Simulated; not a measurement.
# Pb2Os3Lu, r2SCAN: a self-consistent calculation at fixed positions

Program: an electronic-structure code (development build), plane waves with its own PAW datasets. The cell is a known structure type with other elements put in, then strained and with its atoms displaced. It was generated, and needn't be a real material.

## Input

Lengths are in Å, energies in eV and positions fractional. Keys for the starting density, mixing and convergence are left out.

```yaml
crystal:
  lattice:
    - [6.385108, -0.007652, 0.020686]
    - [-3.199181, 5.560325, -0.103238]
    - [0.011619, -0.06025, 3.591197]
  atoms:
    - { symbol: Pb, position: [0.335806, 0.68085, 0.042809] }
    - { symbol: Pb, position: [0.663807, 0.317826, 0.95096] }
    - { symbol: Os, position: [0.500583, 0.00344, 0.45696], spin: 2.0 }
    - { symbol: Os, position: [0.504902, 0.495059, 0.570175], spin: 2.0 }
    - { symbol: Os, position: [0.020478, 0.512326, 0.490108], spin: 2.0 }
    - { symbol: Lu, position: [0.018469, 0.013922, 0.986993] }
kpoints:
  mp_grid: { grid: [3, 3, 5], shift: [0.0, 0.0, 0.0] }
magnetization:
  spin_polarized: true
scf:
  occupations: { method: tetrahedron }
hamiltonian:
  pseudopotentials: { kind: paw }
  xc: r2scan
basis:
  ecutwfc: 500
```

## Result

- Free energy: -72768.0583 eV per cell, -12128.0097 eV per atom (its zero depends on the PAW datasets)
- Valence electrons: 101
- k-points at the start of the run: 23
- Spin: collinear, with every site's spin moment under 0.01 μB

Electrons near each atom are the smooth valence density's integral over a sphere (radii in Å: Pb 1.40, Os 1.40, Lu 1.40). The spheres may overlap, only waves up to 11 Å⁻¹ are summed, and the values aren't ionic charges.

| Atom | Electrons |
|---|---|
| Pb 1 | 12.88 |
| Pb 2 | 12.79 |
| Os 3 | 15.19 |
| Os 4 | 14.96 |
| Os 5 | 14.98 |
| Lu 6 | 22.51 |

Long-wave Fourier components of the smooth valence density, as its integral over the cell times exp(-iG·r), in electrons:

| h k l | d, Å | Re | Im |
|---|---|---|---|
| 0 1 0 | 5.554 | -1.23 | -1.62 |
| 1 -1 0 | 5.541 | -4.54 | -0.97 |
| 1 0 0 | 5.530 | -3.63 | -3.81 |
| 0 0 1 | 3.590 | 4.73 | 2.92 |
| 1 -2 0 | 3.206 | 23.5 | 1.72 |
| 1 1 0 | 3.200 | 23.4 | -1.23 |
| 2 -1 0 | 3.192 | 23.7 | 0.24 |
| 0 1 -1 | 3.062 | 15.4 | 2.98 |
| 1 -1 1 | 3.044 | 22.6 | 8.19 |
| 1 0 -1 | 3.026 | 21.3 | -0.33 |
| 1 0 1 | 2.996 | 13.8 | -1.94 |
| 1 -1 -1 | 2.982 | 14.7 | -8.40 |
| 0 1 1 | 2.970 | 23.3 | -6.21 |
| 0 2 0 | 2.777 | 32.0 | -4.05 |

This state isn't known to be the ground state.
